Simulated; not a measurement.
# Ta2MnBa2O9, r2SCAN: a self-consistent calculation at fixed positions

Program: an electronic-structure code (development build), plane waves with its own PAW datasets. The cell is a crystal's, with a point defect. It was generated, and needn't be a real material.

## Input

Lengths are in Å, energies in eV and positions fractional. Keys for the starting density, mixing and convergence are left out.

```yaml
crystal:
  lattice:
    - [2.959053, 4.843333, -0.014416]
    - [-2.765557, 4.731623, 0.102654]
    - [-0.143882, 0.062611, 6.943625]
  atoms:
    - { symbol: Ta, position: [0.319869, 0.341586, 0.171484] }
    - { symbol: Ta, position: [0.661871, 0.665681, 0.814013] }
    - { symbol: Mn, position: [0.009251, 0.993209, 0.503943] }
    - { symbol: Ba, position: [0.992858, 0.99641, 0.994368] }
    - { symbol: Ba, position: [0.317207, 0.340188, 0.661876] }
    - { symbol: O, position: [0.494672, 0.508069, 0.000961] }
    - { symbol: O, position: [0.01168, 0.496129, 0.995219] }
    - { symbol: O, position: [0.495573, 0.01153, 0.991861] }
    - { symbol: O, position: [0.167738, 0.166705, 0.314451] }
    - { symbol: O, position: [0.642687, 0.183158, 0.318351] }
    - { symbol: O, position: [0.182376, 0.64589, 0.31658] }
    - { symbol: O, position: [0.344423, 0.841111, 0.682083] }
    - { symbol: O, position: [0.840934, 0.808338, 0.67849] }
    - { symbol: O, position: [0.836191, 0.34322, 0.682289] }
kpoints:
  mp_grid: { grid: [4, 4, 3], shift: [0.5, 0.5, 0.5] }
magnetization:
  spin_polarized: false
scf:
  occupations: { method: cold, width: 0.1937 }
  lower_state_search: "off"
hamiltonian:
  pseudopotentials: { kind: paw }
  xc: r2scan
basis:
  ecutwfc: 500
```

## Result

- Free energy: -40850.8937 eV per cell, -2917.9210 eV per atom (its zero depends on the PAW datasets)
- Energy extrapolated to zero smearing: -40850.8947 eV per cell
- Valence electrons: 115
- k-points at the start of the run: 24
- Spin: not polarised

Electrons near each atom are the smooth valence density's integral over a sphere (radii in Å: Ta 1.40, Mn 1.40, Ba 1.40, O 0.95). The spheres may overlap, only waves up to 11 Å⁻¹ are summed, and the values aren't ionic charges.

| Atom | Electrons |
|---|---|
| Ta 1 | 12.57 |
| Ta 2 | 12.55 |
| Mn 3 | 14.34 |
| Ba 4 | 7.46 |
| Ba 5 | 7.45 |
| O 6 | 5.82 |
| O 7 | 5.84 |
| O 8 | 5.76 |
| O 9 | 5.76 |
| O 10 | 5.68 |
| O 11 | 5.77 |
| O 12 | 5.84 |
| O 13 | 5.84 |
| O 14 | 5.80 |

Long-wave Fourier components of the smooth valence density, as its integral over the cell times exp(-iG·r), in electrons:

| h k l | d, Å | Re | Im |
|---|---|---|---|
| 0 0 1 | 6.938 | 2.72 | 7.94 |
| 1 0 0 | 4.997 | 6.00 | -8.25 |
| 0 1 0 | 4.823 | 3.51 | -4.85 |
| 1 1 0 | 4.784 | 4.01 | 4.89 |
| 1 0 -1 | 4.107 | 2.44 | 3.42 |
| 0 1 1 | 4.046 | -33.5 | -0.29 |
| 1 0 1 | 4.005 | -33.5 | 0.60 |
| 1 1 1 | 3.975 | 3.13 | -3.75 |
| 1 1 -1 | 3.903 | -33.2 | 2.15 |
| 0 1 -1 | 3.879 | 2.42 | 2.42 |
| 0 0 2 | 3.469 | -0.44 | -4.48 |
| 1 0 -2 | 2.885 | 15.5 | 0.62 |
| 0 1 2 | 2.878 | 7.62 | 2.74 |
| 1 -1 0 | 2.859 | 15.2 | -0.24 |

This state isn't known to be the ground state.
